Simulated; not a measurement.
# Er2N2, r2SCAN +U: a self-consistent calculation at fixed positions

Program: an electronic-structure code (development build), plane waves with its own PAW datasets. The cell is a known structure type with other elements put in, at an estimated volume. It was generated, and needn't be a real material.

## Input

Lengths are in Å, energies in eV and positions fractional. Keys for the starting density, mixing and convergence are left out.

```yaml
crystal:
  lattice:
    - [2.456327, 2.456327, 4.912654]
    - [-2.456327, 2.456327, 0.0]
    - [2.456327, 2.456327, 0.0]
  atoms:
    - { symbol: Er, position: [0.0, 0.0, 0.0], spin: 0.79 }
    - { symbol: Er, position: [0.5, 0.5, 0.0], spin: 0.79 }
    - { symbol: "N", position: [0.0, 0.5, 0.5] }
    - { symbol: "N", position: [0.5, 0.0, 0.5] }
kpoints:
  mp_grid: { grid: [4, 5, 6], shift: [0.5, 0.0, 0.0] }
magnetization:
  spin_polarized: true
scf:
  occupations: { method: cold, width: 0.0939 }
  lower_state_search: "off"
hamiltonian:
  pseudopotentials: { kind: paw }
  xc: r2scan
  hubbard:
    projectors: all-electron-ortho-atomic
    sites: [{ species: Er, l: f, u: 3.26, j: 0.47 }]
basis:
  ecutwfc: 500
```

## Result

- Free energy: -24977.7863 eV per cell, -6244.4466 eV per atom (its zero depends on the PAW datasets)
- Valence electrons: 54
- Spin: collinear
- Total spin moment of the cell: about 6.0 μB

Electrons near each atom are the smooth valence density's integral over a sphere (radii in Å: Er 1.40, N 1.02). The spheres may overlap, only waves up to 11 Å⁻¹ are summed, and the values aren't ionic charges. The spin moments are the program's own, from other spheres that don't overlap.

| Atom | Electrons | Spin moment, μB |
|---|---|---|
| Er 1 | 19.90 | 3.00 |
| Er 2 | 19.90 | 3.00 |
| N 3 | 4.85 | -0.04 |
| N 4 | 4.85 | -0.04 |

Long-wave Fourier components of the smooth valence density, as its integral over the cell times exp(-iG·r), in electrons:

| h k l | d, Å | Re | Im |
|---|---|---|---|
| 2 0 1 | 2.836 | 21.0 | 0.00 |
| 0 0 1 | 2.836 | 21.0 | 0.00 |
| 1 1 0 | 2.836 | 21.0 | 0.00 |
| 1 -1 0 | 2.836 | 21.0 | 0.00 |
| 1 1 1 | 2.456 | 30.6 | 0.00 |
| 1 -1 1 | 2.456 | 30.6 | 0.00 |
| 2 0 0 | 2.456 | 30.6 | 0.00 |
| 0 2 0 | 1.737 | 19.7 | 0.00 |
| 1 1 -1 | 1.737 | 19.7 | 0.00 |
| 1 -1 -1 | 1.737 | 19.7 | 0.00 |
| 2 0 2 | 1.737 | 19.7 | 0.00 |
| 3 1 1 | 1.737 | 19.7 | 0.00 |
| 3 -1 1 | 1.737 | 19.7 | 0.00 |
| 3 -1 2 | 1.481 | 11.1 | 0.00 |

This state isn't known to be the ground state. An open f shell has many self-consistent states, and a run often ends in a higher one.
